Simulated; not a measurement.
# K2Se4Nb2, PBE: a self-consistent calculation at fixed positions

Program: an electronic-structure code (development build), plane waves with its own PAW datasets. The cell is strained, with displaced atoms. It was generated, and needn't be a real material.

## Input

Lengths are in Å, energies in eV and positions fractional. Keys for the starting density, mixing and convergence are left out.

```yaml
crystal:
  lattice:
    - [3.483083, -0.003429, -0.00643]
    - [-1.744511, 3.016432, 0.013599]
    - [-0.031487, 0.058708, 17.140603]
  atoms:
    - { symbol: K, position: [0.885763, 0.913394, 0.015529] }
    - { symbol: K, position: [0.002102, 0.988414, 0.48657] }
    - { symbol: Se, position: [0.342544, 0.722286, 0.150451] }
    - { symbol: Se, position: [0.670119, 0.30734, 0.66472] }
    - { symbol: Se, position: [0.381632, 0.627961, 0.375244] }
    - { symbol: Se, position: [0.512176, 0.26224, 0.841936] }
    - { symbol: Nb, position: [0.889045, 0.069379, 0.249302] }
    - { symbol: Nb, position: [0.943272, 0.051956, 0.752766] }
kpoints:
  mp_grid: { grid: [6, 6, 1], shift: [0.5, 0.5, 0.5] }
magnetization:
  spin_polarized: false
scf:
  occupations: { method: fermi_dirac }
  lower_state_search: "off"
hamiltonian:
  pseudopotentials: { kind: paw }
  xc: pbe
basis:
  ecutwfc: 420
```

## Result

- Free energy: -34059.1811 eV per cell, -4257.3976 eV per atom (its zero depends on the PAW datasets)
- Energy extrapolated to zero smearing: -34059.1243 eV per cell
- Valence electrons: 108
- k-points at the start of the run: 18
- Spin: not polarised

Electrons near each atom are the smooth valence density's integral over a sphere (radii in Å: K 1.40, Se 1.40, Nb 1.40). The spheres may overlap, only waves up to 11 Å⁻¹ are summed, and the values aren't ionic charges.

| Atom | Electrons |
|---|---|
| K 1 | 7.92 |
| K 2 | 8.04 |
| Se 3 | 15.27 |
| Se 4 | 15.44 |
| Se 5 | 15.11 |
| Se 6 | 15.35 |
| Nb 7 | 11.21 |
| Nb 8 | 11.82 |

Long-wave Fourier components of the smooth valence density, as its integral over the cell times exp(-iG·r), in electrons:

| h k l | d, Å | Re | Im |
|---|---|---|---|
| 0 0 1 | 17.140 | -1.14 | 1.26 |
| 0 0 2 | 8.570 | -25.9 | 1.49 |
| 0 0 3 | 5.713 | -4.19 | -15.6 |
| 0 0 4 | 4.285 | -9.43 | 8.54 |
| 0 0 5 | 3.428 | 7.00 | -6.82 |
| 1 -1 0 | 3.018 | 3.44 | 10.1 |
| 0 1 0 | 3.015 | 7.83 | -4.55 |
| 1 0 0 | 3.013 | -9.83 | 3.90 |
| 1 -1 -1 | 2.976 | -32.9 | -5.28 |
| 0 1 1 | 2.973 | 36.8 | 4.57 |
| 1 -1 1 | 2.969 | 30.5 | -2.00 |
| 1 0 1 | 2.968 | -21.3 | -3.69 |
| 1 0 -1 | 2.968 | 17.0 | 1.47 |
| 0 1 -1 | 2.966 | -26.4 | -0.22 |

This state isn't known to be the ground state.
